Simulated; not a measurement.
# Ni2As2, PBE: a self-consistent calculation at fixed positions

Program: an electronic-structure code (development build), plane waves with its own PAW datasets. The cell is a known structure type with other elements put in, at an estimated volume. It was generated, and needn't be a real material.

## Input

Lengths are in Å, energies in eV and positions fractional. Keys for the starting density, mixing and convergence are left out.

```yaml
crystal:
  lattice:
    - [5.1786284, 2.5893142, 2.5893142]
    - [2.5893142, 5.1786284, 2.5893142]
    - [2.5893142, 2.5893142, 5.1786284]
  atoms:
    - { symbol: Ni, position: [0.0, 0.0, 0.0], spin: 3.0 }
    - { symbol: Ni, position: [0.5, 0.5, 0.5], spin: 3.0 }
    - { symbol: As, position: [0.25, 0.25, 0.25] }
    - { symbol: As, position: [0.75, 0.75, 0.75] }
kpoints:
  mp_grid: { grid: [6, 6, 6], shift: [0.0, 0.0, 0.0] }
magnetization:
  spin_polarized: true
scf:
  occupations: { method: fermi_dirac, width: 0.019 }
hamiltonian:
  pseudopotentials: { kind: paw }
  xc: pbe
basis:
  ecutwfc: 420
```

## Result

- Free energy: -21391.3369 eV per cell, -5347.8342 eV per atom (its zero depends on the PAW datasets)
- Energy extrapolated to zero smearing: -21391.3350 eV per cell
- Valence electrons: 66
- k-points at the start of the run: 32
- Spin: collinear, with every site's spin moment under 0.01 μB

Electrons near each atom are the smooth valence density's integral over a sphere (radii in Å: Ni 1.38, As 1.40). The spheres may overlap, only waves up to 11 Å⁻¹ are summed, and the values aren't ionic charges.

| Atom | Electrons |
|---|---|
| Ni 1 | 17.42 |
| Ni 2 | 17.42 |
| As 3 | 13.96 |
| As 4 | 13.96 |

Long-wave Fourier components of the smooth valence density, as the integral over the cell of the density times exp(-iG·r), in electrons:

| h k l | d, Å | Re | Im |
|---|---|---|---|
| 2 2 2 | 2.990 | 7.19 | 0.00 |
| 0 1 1 | 2.990 | 7.20 | 0.00 |
| 1 0 1 | 2.990 | 7.20 | 0.00 |
| 1 1 0 | 2.990 | 7.20 | 0.00 |
| 2 1 1 | 2.589 | 43.0 | 0.00 |
| 1 1 2 | 2.589 | 43.0 | 0.00 |
| 1 2 1 | 2.589 | 43.0 | 0.00 |
| 3 2 3 | 1.831 | 32.4 | 0.00 |
| 3 3 2 | 1.831 | 32.4 | 0.00 |
| 1 0 -1 | 1.831 | 32.4 | 0.00 |
| 1 -1 0 | 1.831 | 32.4 | 0.00 |
| 2 3 3 | 1.831 | 32.4 | 0.00 |
| 0 1 -1 | 1.831 | 32.4 | 0.00 |
| 3 2 1 | 1.561 | 5.72 | 0.00 |

This state isn't known to be the ground state.
